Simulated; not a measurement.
# W2Ba2H2, PBE: a self-consistent calculation at fixed positions

Program: an electronic-structure code (development build), plane waves with its own PAW datasets. The cell is a known structure type with other elements put in, at an estimated volume. It was generated, and needn't be a real material.

## Input

Lengths are in Å, energies in eV and positions fractional. Keys for the starting density, mixing and convergence are left out.

```yaml
crystal:
  lattice:
    - [4.13876728, 0.0, 0.0]
    - [0.0, 4.13876728, 0.0]
    - [0.0, 0.0, 6.74878513]
  atoms:
    - { symbol: W, position: [0.25, 0.25, 0.6556], spin: 1.0 }
    - { symbol: W, position: [0.75, 0.75, 0.3444], spin: 1.0 }
    - { symbol: Ba, position: [0.25, 0.25, 0.196] }
    - { symbol: Ba, position: [0.75, 0.75, 0.804] }
    - { symbol: H, position: [0.75, 0.25, 0.0] }
    - { symbol: H, position: [0.25, 0.75, 0.0] }
kpoints:
  mp_grid: { grid: [4, 4, 3], shift: [0.0, 0.0, 0.5] }
magnetization:
  spin_polarized: true
scf:
  occupations: { method: fermi_dirac }
hamiltonian:
  pseudopotentials: { kind: paw }
  xc: pbe
total_charge: -2
basis:
  ecutwfc: 420
```

## Result

- Free energy: -32665.0403 eV per cell, -5444.1734 eV per atom (its zero depends on the PAW datasets)
- Energy extrapolated to zero smearing: -32664.9315 eV per cell
- Valence electrons: 52
- k-points at the start of the run: 26 (the crystal's symmetry wasn't imposed)
- Spin: collinear
- Total spin moment of the cell: about 0.0 μB

Electrons near each atom are the smooth valence density's integral over a sphere (radii in Å: W 1.40, Ba 1.40, H 0.66). The spheres may overlap, only waves up to 11 Å⁻¹ are summed, and the values aren't ionic charges. The spin moments are the program's own, from other spheres that don't overlap.

| Atom | Electrons | Spin moment, μB |
|---|---|---|
| W 1 | 12.37 | -1.25 |
| W 2 | 12.37 | 1.26 |
| Ba 3 | 7.79 | 0.01 |
| Ba 4 | 7.79 | -0.01 |
| H 5 | 0.66 | 0.00 |
| H 6 | 0.66 | 0.00 |

Long-wave Fourier components of the smooth valence density, as its integral over the cell times exp(-iG·r), in electrons:

| h k l | d, Å | Re | Im |
|---|---|---|---|
| 0 0 1 | 6.749 | -6.48 | 0.00 |
| 0 1 1 | 3.528 | 5.86 | 0.00 |
| 0 1 -1 | 3.528 | -5.86 | 0.00 |
| 1 0 1 | 3.528 | 5.86 | 0.00 |
| 1 0 -1 | 3.528 | -5.86 | 0.00 |
| 0 0 2 | 3.374 | -11.1 | 0.00 |
| 1 1 0 | 2.927 | -19.2 | 0.00 |
| 1 -1 0 | 2.927 | 19.2 | 0.00 |
| 1 1 1 | 2.685 | 6.65 | 0.00 |
| 1 1 -1 | 2.685 | 6.65 | 0.00 |
| 1 -1 1 | 2.685 | -6.65 | 0.00 |
| 1 -1 -1 | 2.685 | -6.65 | 0.00 |
| 0 1 2 | 2.615 | -14.6 | 0.00 |
| 0 1 -2 | 2.615 | 14.6 | 0.00 |

This state isn't known to be the ground state.
